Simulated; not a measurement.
# Os4Au4Sb4, a composed functional +U: a self-consistent calculation at fixed positions

Program: an electronic-structure code (development build), plane waves with its own PAW datasets. The cell is a known structure type with other elements put in, at an estimated volume. It was generated, and needn't be a real material.

## Input

Lengths are in Å, energies in eV and positions fractional. Keys for the starting density, mixing and convergence are left out.

```yaml
crystal:
  lattice:
    - [7.372901, 0.0, 0.0]
    - [0.0, 4.404626, 0.0]
    - [0.0, 0.0, 7.676762]
  atoms:
    - { symbol: Os, position: [0.8427, 0.75, 0.4136] }
    - { symbol: Os, position: [0.6573, 0.25, 0.9136] }
    - { symbol: Os, position: [0.3427, 0.75, 0.0864] }
    - { symbol: Os, position: [0.1573, 0.25, 0.5864] }
    - { symbol: Au, position: [0.4952, 0.75, 0.6724] }
    - { symbol: Au, position: [0.0048, 0.25, 0.1724] }
    - { symbol: Au, position: [0.9952, 0.75, 0.8276] }
    - { symbol: Au, position: [0.5048, 0.25, 0.3276] }
    - { symbol: Sb, position: [0.6963, 0.75, 0.0987] }
    - { symbol: Sb, position: [0.8037, 0.25, 0.5987] }
    - { symbol: Sb, position: [0.1963, 0.75, 0.4013] }
    - { symbol: Sb, position: [0.3037, 0.25, 0.9013] }
kpoints:
  mp_grid: { grid: [3, 4, 3], shift: [0.5, 0.0, 0.5] }
magnetization:
  spin_polarized: false
scf:
  occupations: { method: fermi_dirac }
  lower_state_search: "off"
hamiltonian:
  pseudopotentials: { kind: paw }
  xc:
    exchange: { pbe: { weight: 1.0, kappa: 0.935, mu: 0.1412 } }
    correlation: { pbe: { weight: 1.0, beta: 0.0816 } }
  hubbard:
    projectors: all-electron-ortho-atomic
    sites: [{ species: Au, l: d, u_eff: 7.67 }]
basis:
  ecutwfc: 420
```

## Result

- Free energy: -122714.8686 eV per cell, -10226.2391 eV per atom (its zero depends on the PAW datasets)
- Energy extrapolated to zero smearing: -122714.7759 eV per cell
- Valence electrons: 200
- k-points at the start of the run: 12
- Spin: not polarised

Electrons near each atom are the smooth valence density's integral over a sphere (radii in Å: Os 1.40, Au 1.40, Sb 1.40). The spheres may overlap, only waves up to 11 Å⁻¹ are summed, and the values aren't ionic charges.

| Atom | Electrons |
|---|---|
| Os 1 | 14.77 |
| Os 2 | 14.77 |
| Os 3 | 14.77 |
| Os 4 | 14.77 |
| Au 5 | 17.71 |
| Au 6 | 17.71 |
| Au 7 | 17.71 |
| Au 8 | 17.71 |
| Sb 9 | 13.27 |
| Sb 10 | 13.27 |
| Sb 11 | 13.27 |
| Sb 12 | 13.27 |

Eigenvalues of the Hubbard occupation matrices (for one spin):

- Au 5 5d: 0.98 0.98 0.99 0.99 0.99
- Au 6 5d: 0.98 0.98 0.99 0.99 0.99
- Au 7 5d: 0.98 0.98 0.99 0.99 0.99
- Au 8 5d: 0.98 0.98 0.99 0.99 0.99

Long-wave Fourier components of the smooth valence density, as its integral over the cell times exp(-iG·r), in electrons:

| h k l | d, Å | Re | Im |
|---|---|---|---|
| 1 0 1 | 5.318 | -7.82 | 0.00 |
| 1 0 -1 | 5.318 | -7.82 | 0.00 |
| 0 0 2 | 3.838 | 2.91 | 0.00 |
| 0 1 1 | 3.820 | -2.04 | 0.00 |
| 0 1 -1 | 3.820 | 2.04 | 0.00 |
| 2 0 0 | 3.687 | 5.52 | 0.00 |
| 1 0 2 | 3.405 | 3.20 | 0.00 |
| 1 0 -2 | 3.405 | -3.20 | 0.00 |
| 1 1 1 | 3.392 | -1.33 | 0.00 |
| 1 1 -1 | 3.392 | -1.33 | 0.00 |
| 1 -1 1 | 3.392 | 1.33 | 0.00 |
| 1 -1 -1 | 3.392 | 1.33 | 0.00 |
| 2 0 1 | 3.323 | 2.40 | 0.00 |
| 2 0 -1 | 3.323 | -2.40 | 0.00 |

This state isn't known to be the ground state.
